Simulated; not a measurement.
# Cl6Al2, r2SCAN: a self-consistent calculation at fixed positions

Program: an electronic-structure code (development build), plane waves with its own PAW datasets. The cell is strained, with displaced atoms. It was generated, and needn't be a real material.

## Input

Lengths are in Å, energies in eV and positions fractional. Keys for the starting density, mixing and convergence are left out.

```yaml
crystal:
  lattice:
    - [3.083601, 5.083072, 0.061266]
    - [2.814202, -4.927393, -0.055146]
    - [1.914015, -0.015734, -5.880971]
  atoms:
    - { symbol: Cl, position: [0.437507, 0.075789, 0.222881] }
    - { symbol: Cl, position: [0.928047, 0.562223, 0.779944] }
    - { symbol: Cl, position: [0.574692, 0.943403, 0.774739] }
    - { symbol: Cl, position: [0.079963, 0.431178, 0.212272] }
    - { symbol: Cl, position: [0.217151, 0.209236, 0.777781] }
    - { symbol: Cl, position: [0.780741, 0.788074, 0.230712] }
    - { symbol: Al, position: [0.170973, 0.840773, 0.001067] }
    - { symbol: Al, position: [0.837976, 0.160186, 0.003684] }
kpoints:
  mp_grid: { grid: [4, 4, 3], shift: [0.5, 0.5, 0.0] }
magnetization:
  spin_polarized: false
scf:
  occupations: { method: fermi_dirac }
  lower_state_search: "off"
hamiltonian:
  pseudopotentials: { kind: paw }
  xc: r2scan
basis:
  ecutwfc: 500
```

## Result

- Free energy: -7595.8384 eV per cell, -949.4798 eV per atom (its zero depends on the PAW datasets)
- Energy extrapolated to zero smearing: -7595.8384 eV per cell
- Valence electrons: 48
- k-points at the start of the run: 24
- Spin: not polarised

Electrons near each atom are the smooth valence density's integral over a sphere (radii in Å: Cl 1.28, Al 1.40). The spheres may overlap, only waves up to 11 Å⁻¹ are summed, and the values aren't ionic charges.

| Atom | Electrons |
|---|---|
| Cl 1 | 6.33 |
| Cl 2 | 6.35 |
| Cl 3 | 6.33 |
| Cl 4 | 6.37 |
| Cl 5 | 6.36 |
| Cl 6 | 6.35 |
| Al 7 | 2.58 |
| Al 8 | 2.70 |

Long-wave Fourier components of the smooth valence density, as the integral over the cell of the density times exp(-iG·r), in electrons:

| h k l | d, Å | Re | Im |
|---|---|---|---|
| 0 0 1 | 5.882 | 9.69 | 0.00 |
| 1 0 0 | 5.013 | 3.36 | 0.13 |
| 1 -1 0 | 4.999 | -4.55 | 0.17 |
| 0 1 0 | 4.772 | 4.04 | -0.77 |
| 1 0 1 | 4.440 | 2.99 | -0.06 |
| 0 1 1 | 4.332 | 2.79 | -0.37 |
| 1 -1 -1 | 3.853 | -2.28 | 0.71 |
| 1 -1 1 | 3.767 | -0.98 | -0.36 |
| 1 0 -1 | 3.397 | 0.30 | -0.61 |
| 0 1 -1 | 3.291 | -0.80 | -0.56 |
| 0 0 2 | 2.941 | -18.2 | -0.06 |
| 2 -1 0 | 2.940 | 0.89 | 0.12 |
| 1 1 1 | 2.901 | 0.46 | 0.03 |
| 1 0 2 | 2.893 | -0.79 | -0.33 |

This state isn't known to be the ground state.
